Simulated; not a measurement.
# Nb5Sr2O9, PBE: a self-consistent calculation at fixed positions

Program: an electronic-structure code (development build), plane waves with its own PAW datasets. The cell is strained, with displaced atoms. It was generated, and needn't be a real material.

## Input

Lengths are in Å, energies in eV and positions fractional. Keys for the starting density, mixing and convergence are left out.

```yaml
crystal:
  lattice:
    - [4.190836, -0.075222, 0.073201]
    - [-0.075222, 4.14729, 0.061578]
    - [0.212907, 0.179102, 11.725595]
  atoms:
    - { symbol: Nb, position: [0.022503, 0.456277, 0.511715] }
    - { symbol: Nb, position: [0.484799, 0.994101, 0.500838] }
    - { symbol: Nb, position: [0.514672, 0.496907, 0.320678] }
    - { symbol: Nb, position: [0.468976, 0.541069, 0.666454] }
    - { symbol: Nb, position: [0.426776, 0.528338, 0.019546] }
    - { symbol: Sr, position: [0.014669, 0.009511, 0.175992] }
    - { symbol: Sr, position: [0.990545, 0.995846, 0.840041] }
    - { symbol: O, position: [0.98846, 0.967285, 0.509468] }
    - { symbol: O, position: [0.984886, 0.488174, 0.320697] }
    - { symbol: O, position: [0.480662, 0.000701, 0.323364] }
    - { symbol: O, position: [0.979317, 0.477404, 0.675728] }
    - { symbol: O, position: [0.52795, 0.977018, 0.681513] }
    - { symbol: O, position: [0.485767, 0.497389, 0.166063] }
    - { symbol: O, position: [0.507258, 0.50178, 0.833674] }
    - { symbol: O, position: [0.998123, 0.493128, 0.00157] }
    - { symbol: O, position: [0.472003, 0.997776, 0.992849] }
kpoints:
  mp_grid: { grid: [4, 4, 2], shift: [0.5, 0.0, 0.0] }
magnetization:
  spin_polarized: false
scf:
  occupations: { method: fermi_dirac }
  lower_state_search: "off"
hamiltonian:
  pseudopotentials: { kind: paw }
  xc: pbe
basis:
  ecutwfc: 420
```

## Result

- Free energy: -34971.0058 eV per cell, -2185.6879 eV per atom (its zero depends on the PAW datasets)
- Energy extrapolated to zero smearing: -34970.9385 eV per cell
- Valence electrons: 139
- k-points at the start of the run: 16
- Spin: not polarised

Electrons near each atom are the smooth valence density's integral over a sphere (radii in Å: Nb 1.40, Sr 1.40, O 0.95). The spheres may overlap, only waves up to 11 Å⁻¹ are summed, and the values aren't ionic charges.

| Atom | Electrons |
|---|---|
| Nb 1 | 11.99 |
| Nb 2 | 11.87 |
| Nb 3 | 12.21 |
| Nb 4 | 12.19 |
| Nb 5 | 12.55 |
| Sr 6 | 8.06 |
| Sr 7 | 7.99 |
| O 8 | 5.82 |
| O 9 | 5.75 |
| O 10 | 5.79 |
| O 11 | 5.82 |
| O 12 | 5.82 |
| O 13 | 6.02 |
| O 14 | 5.71 |
| O 15 | 5.77 |
| O 16 | 5.70 |

Long-wave Fourier components of the smooth valence density, as its integral over the cell times exp(-iG·r), in electrons:

| h k l | d, Å | Re | Im |
|---|---|---|---|
| 0 0 1 | 11.716 | -13.3 | -0.82 |
| 0 0 2 | 5.858 | 9.10 | -4.48 |
| 1 0 0 | 4.187 | -18.7 | -6.58 |
| 0 1 0 | 4.144 | -19.1 | 1.79 |
| 1 0 1 | 3.989 | -4.72 | -1.68 |
| 0 1 1 | 3.945 | -7.30 | 2.80 |
| 0 0 3 | 3.905 | 10.4 | 4.26 |
| 1 0 -1 | 3.898 | -2.45 | -4.61 |
| 0 1 -1 | 3.869 | -1.84 | 0.09 |
| 1 0 2 | 3.466 | 2.97 | -5.75 |
| 0 1 2 | 3.434 | 6.93 | 3.94 |
| 1 0 -2 | 3.349 | 8.43 | -6.16 |
| 0 1 -2 | 3.334 | 3.44 | -4.30 |
| 1 -1 0 | 3.001 | 1.44 | 8.48 |

This state isn't known to be the ground state.
